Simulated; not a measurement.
# Ni4Ga2O8, r2SCAN: a self-consistent calculation at fixed positions

Program: an electronic-structure code (development build), plane waves with its own PAW datasets. The cell is a known structure type with other elements put in, then strained and with its atoms displaced. It was generated, and needn't be a real material.

## Input

Lengths are in Å, energies in eV and positions fractional. Keys for the starting density, mixing and convergence are left out.

```yaml
crystal:
  lattice:
    - [7.0e-06, 4.125675, 4.125747]
    - [4.125161, 0.00039, 4.125363]
    - [4.124071, 4.124202, 0.00148]
  atoms:
    - { symbol: Ni, position: [0.485531, 0.499689, 0.522285] }
    - { symbol: Ni, position: [0.008624, 0.494438, 0.504002] }
    - { symbol: Ni, position: [0.509479, 0.507317, 0.994603] }
    - { symbol: Ni, position: [0.506931, 0.973579, 0.503908] }
    - { symbol: Ga, position: [0.140446, 0.124568, 0.127025] }
    - { symbol: Ga, position: [0.881396, 0.853804, 0.885438] }
    - { symbol: O, position: [0.212103, 0.250265, 0.256668] }
    - { symbol: O, position: [0.227119, 0.764981, 0.745289] }
    - { symbol: O, position: [0.271115, 0.231822, 0.739053] }
    - { symbol: O, position: [0.752256, 0.205586, 0.771769] }
    - { symbol: O, position: [0.776571, 0.216287, 0.239679] }
    - { symbol: O, position: [0.755485, 0.768518, 0.734984] }
    - { symbol: O, position: [0.225044, 0.784712, 0.260993] }
    - { symbol: O, position: [0.775803, 0.743065, 0.227095] }
kpoints:
  mp_grid: { grid: [4, 4, 4], shift: [0.0, 0.0, 0.0] }
magnetization:
  spin_polarized: false
scf:
  occupations: { method: fermi_dirac }
  lower_state_search: "off"
hamiltonian:
  pseudopotentials: { kind: paw }
  xc: r2scan
basis:
  ecutwfc: 500
```

## Result

- Free energy: -35499.8483 eV per cell, -2535.7034 eV per atom (its zero depends on the PAW datasets)
- Energy extrapolated to zero smearing: -35499.5442 eV per cell
- Valence electrons: 146
- k-points at the start of the run: 36
- Spin: not polarised

Electrons near each atom are the smooth valence density's integral over a sphere (radii in Å: Ni 1.38, Ga 1.40, O 0.95). The spheres may overlap, only waves up to 11 Å⁻¹ are summed, and the values aren't ionic charges.

| Atom | Electrons |
|---|---|
| Ni 1 | 17.50 |
| Ni 2 | 17.54 |
| Ni 3 | 17.30 |
| Ni 4 | 17.66 |
| Ga 5 | 15.22 |
| Ga 6 | 15.38 |
| O 7 | 5.87 |
| O 8 | 5.82 |
| O 9 | 5.69 |
| O 10 | 5.75 |
| O 11 | 5.69 |
| O 12 | 5.75 |
| O 13 | 5.81 |
| O 14 | 5.82 |

Long-wave Fourier components of the smooth valence density, as its integral over the cell times exp(-iG·r), in electrons:

| h k l | d, Å | Re | Im |
|---|---|---|---|
| 1 1 1 | 4.763 | 12.6 | 1.09 |
| 1 0 0 | 4.763 | -12.3 | -1.47 |
| 0 1 0 | 4.763 | -12.1 | 3.85 |
| 0 0 1 | 4.761 | -15.4 | 2.81 |
| 1 1 0 | 4.125 | -1.79 | 0.06 |
| 1 0 1 | 4.125 | -0.06 | -1.24 |
| 0 1 1 | 4.125 | -1.02 | -3.48 |
| 2 1 1 | 2.917 | -17.9 | 4.76 |
| 1 2 1 | 2.917 | -18.3 | 2.06 |
| 1 -1 0 | 2.917 | 18.4 | 2.23 |
| 1 0 -1 | 2.916 | 17.4 | 8.85 |
| 1 1 2 | 2.916 | -17.7 | 0.19 |
| 0 1 -1 | 2.916 | 17.9 | 1.60 |
| 2 2 1 | 2.488 | -34.0 | -4.21 |

This state isn't known to be the ground state.
